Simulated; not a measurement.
# BaSb2O6, PBE: a self-consistent calculation at fixed positions

Program: an electronic-structure code (development build), plane waves with its own PAW datasets. The cell is strained, with displaced atoms. It was generated, and needn't be a real material.

## Input

Lengths are in Å, energies in eV and positions fractional. Keys for the starting density, mixing and convergence are left out.

```yaml
crystal:
  lattice:
    - [2.702044, 4.664956, 0.013295]
    - [-2.699402, 4.663431, 0.027074]
    - [-0.014965, 0.025313, 5.852342]
  atoms:
    - { symbol: Ba, position: [0.949919, 0.04153, 0.99928] }
    - { symbol: Sb, position: [0.333423, 0.287119, 0.493109] }
    - { symbol: Sb, position: [0.667204, 0.677755, 0.483376] }
    - { symbol: O, position: [0.351384, 0.589767, 0.333113] }
    - { symbol: O, position: [0.947436, 0.413374, 0.353812] }
    - { symbol: O, position: [0.657322, 0.957886, 0.328882] }
    - { symbol: O, position: [0.011692, 0.591622, 0.704102] }
    - { symbol: O, position: [0.625794, 0.413578, 0.693331] }
    - { symbol: O, position: [0.363147, 0.022321, 0.710664] }
kpoints:
  mp_grid: { grid: [4, 4, 3], shift: [0.5, 0.5, 0.0] }
magnetization:
  spin_polarized: false
scf:
  occupations: { method: fermi_dirac }
  lower_state_search: "off"
hamiltonian:
  pseudopotentials: { kind: paw }
  xc: pbe
basis:
  ecutwfc: 420
```

## Result

- Free energy: -22319.6964 eV per cell, -2479.9663 eV per atom (its zero depends on the PAW datasets)
- Energy extrapolated to zero smearing: -22319.6961 eV per cell
- Valence electrons: 76
- k-points at the start of the run: 24
- Spin: not polarised

Electrons near each atom are the smooth valence density's integral over a sphere (radii in Å: Ba 1.40, Sb 1.40, O 0.95). The spheres may overlap, only waves up to 11 Å⁻¹ are summed, and the values aren't ionic charges.

| Atom | Electrons |
|---|---|
| Ba 1 | 7.33 |
| Sb 2 | 13.94 |
| Sb 3 | 14.95 |
| O 4 | 5.71 |
| O 5 | 6.03 |
| O 6 | 5.92 |
| O 7 | 5.67 |
| O 8 | 5.68 |
| O 9 | 5.73 |

Long-wave Fourier components of the smooth valence density, as the integral over the cell of the density times exp(-iG·r), in electrons:

| h k l | d, Å | Re | Im |
|---|---|---|---|
| 0 0 1 | 5.852 | -31.6 | 0.31 |
| 1 0 0 | 4.676 | -8.44 | 3.21 |
| 0 1 0 | 4.673 | -9.85 | -1.45 |
| 1 1 0 | 4.664 | -14.0 | -1.44 |
| 0 1 1 | 3.667 | 17.5 | -0.40 |
| 1 1 1 | 3.663 | 21.6 | 1.60 |
| 1 0 -1 | 3.653 | 12.1 | -0.02 |
| 1 0 1 | 3.653 | 17.5 | 0.56 |
| 0 1 -1 | 3.636 | 12.5 | -0.64 |
| 1 1 -1 | 3.632 | 16.8 | 2.09 |
| 0 0 2 | 2.926 | 3.30 | 6.90 |
| 1 -1 0 | 2.701 | 7.77 | -0.74 |
| 2 1 0 | 2.696 | 9.83 | 1.01 |
| 1 2 0 | 2.694 | 3.83 | 2.07 |

This state isn't known to be the ground state.
